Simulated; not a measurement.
# YbNi5, r2SCAN: a self-consistent calculation at fixed positions

Program: an electronic-structure code (development build), plane waves with its own PAW datasets. The cell is a known structure type with other elements put in, at an estimated volume. It was generated, and needn't be a real material.

## Input

Lengths are in Å, energies in eV and positions fractional. Keys for the starting density, mixing and convergence are left out.

```yaml
crystal:
  lattice:
    - [4.729495, 0.0, 0.0]
    - [-2.364747, 4.095866, 0.0]
    - [0.0, 0.0, 3.899111]
  atoms:
    - { symbol: Yb, position: [0.0, 0.0, 0.0] }
    - { symbol: Ni, position: [0.5, 0.0, 0.5] }
    - { symbol: Ni, position: [0.5, 0.5, 0.5] }
    - { symbol: Ni, position: [0.0, 0.5, 0.5] }
    - { symbol: Ni, position: [0.3333, 0.6667, 0.0] }
    - { symbol: Ni, position: [0.6666, 0.3333, 0.0] }
kpoints:
  mp_grid: { grid: [5, 5, 5], shift: [0.0, 0.0, 0.5] }
magnetization:
  spin_polarized: false
scf:
  occupations: { method: fermi_dirac, width: 0.0158 }
  lower_state_search: standard
hamiltonian:
  pseudopotentials: { kind: paw }
  xc: r2scan
basis:
  ecutwfc: 500
```

## Result

- Free energy: -43033.1646 eV per cell, -7172.1941 eV per atom (its zero depends on the PAW datasets)
- Energy extrapolated to zero smearing: -43033.1596 eV per cell
- Valence electrons: 114
- k-points at the start of the run: 27
- Spin: not polarised

Electrons near each atom are the smooth valence density's integral over a sphere (radii in Å: Yb 1.40, Ni 1.38). The spheres may overlap, only waves up to 11 Å⁻¹ are summed, and the values aren't ionic charges.

| Atom | Electrons |
|---|---|
| Yb 1 | 22.21 |
| Ni 2 | 17.97 |
| Ni 3 | 17.97 |
| Ni 4 | 17.97 |
| Ni 5 | 18.00 |
| Ni 6 | 18.00 |

Long-wave Fourier components of the smooth valence density, as its integral over the cell times exp(-iG·r), in electrons:

| h k l | d, Å | Re | Im |
|---|---|---|---|
| 0 1 0 | 4.096 | -11.6 | 0.00 |
| 1 -1 0 | 4.096 | -11.6 | 0.00 |
| 1 0 0 | 4.096 | -11.6 | 0.00 |
| 0 0 1 | 3.899 | 3.70 | 0.00 |
| 0 1 1 | 2.824 | 15.8 | 0.00 |
| 0 1 -1 | 2.824 | 15.8 | 0.00 |
| 1 0 1 | 2.824 | 15.8 | 0.00 |
| 1 0 -1 | 2.824 | 15.8 | 0.00 |
| 1 -1 1 | 2.824 | 15.8 | 0.00 |
| 1 -1 -1 | 2.824 | 15.8 | 0.00 |
| 1 -2 0 | 2.365 | 25.7 | 0.01 |
| 1 1 0 | 2.365 | 25.7 | 0.01 |
| 2 -1 0 | 2.365 | 25.7 | 0.01 |
| 0 2 0 | 2.048 | 33.4 | 0.00 |

This state isn't known to be the ground state.
